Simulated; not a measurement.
# LaS2Rb, PBE with spin-orbit coupling: a self-consistent calculation at fixed positions

Program: an electronic-structure code (development build), plane waves with its own PAW datasets. The cell matches entry 4030785 of the Crystallography Open Database, at 1.036 times its volume per atom.

## Input

Lengths are in Å, energies in eV and positions fractional. Keys for the starting density, mixing and convergence are left out.

```yaml
crystal:
  lattice:
    - [4.346672, 0.0, 0.0]
    - [-2.173336, 3.764333, 0.0]
    - [-2.173336, 1.254778, 7.733484]
  atoms:
    - { symbol: La, position: [0.5, 0.5, 0.5] }
    - { symbol: S, position: [0.2337, 0.7663, 0.7011] }
    - { symbol: S, position: [0.7663, 0.2337, 0.2989] }
    - { symbol: Rb, position: [0.0, 0.0, 0.0] }
kpoints:
  mp_grid: { grid: [5, 5, 3], shift: [0.5, 0.5, 0.0] }
magnetization:
  noncollinear: true
  spin_orbit: true
scf:
  occupations: { method: fermi_dirac, width: 0.0531 }
hamiltonian:
  pseudopotentials: { kind: paw_fr }
  xc: pbe
basis:
  ecutwfc: 420
```

## Result

- Free energy: -11335.0247 eV per cell, -2833.7562 eV per atom (its zero depends on the PAW datasets)
- Energy extrapolated to zero smearing: -11335.0247 eV per cell
- Valence electrons: 32
- k-points at the start of the run: 24
- Spin: spinor wavefunctions, with every site's spin moment under 0.01 μB

Electrons near each atom are the smooth valence density's integral over a sphere (radii in Å: La 1.40, S 1.32, Rb 1.40). The spheres may overlap, only waves up to 11 Å⁻¹ are summed, and the values aren't ionic charges.

| Atom | Electrons |
|---|---|
| La 1 | 8.12 |
| S 2 | 5.33 |
| S 3 | 5.33 |
| Rb 4 | 7.46 |

Long-wave Fourier components of the smooth valence density, as its integral over the cell times exp(-iG·r), in electrons:

| h k l | d, Å | Re | Im |
|---|---|---|---|
| 0 0 1 | 7.734 | -4.68 | 0.00 |
| 0 0 2 | 3.867 | 4.85 | 0.00 |
| 0 1 0 | 3.716 | 0.66 | 0.00 |
| 1 0 0 | 3.716 | 0.66 | 0.00 |
| 1 -1 -1 | 3.716 | 0.66 | 0.00 |
| 0 1 1 | 3.580 | 3.38 | 0.00 |
| 1 0 -1 | 3.580 | 3.38 | 0.00 |
| 1 -1 0 | 3.580 | 3.38 | 0.00 |
| 0 1 -1 | 3.158 | 14.2 | 0.00 |
| 1 0 1 | 3.158 | 14.2 | 0.00 |
| 1 -1 -2 | 3.158 | 14.2 | 0.00 |
| 0 1 2 | 2.923 | 2.71 | 0.00 |
| 1 0 -2 | 2.923 | 2.71 | 0.00 |
| 1 -1 1 | 2.923 | 2.71 | 0.00 |

This state isn't known to be the ground state.
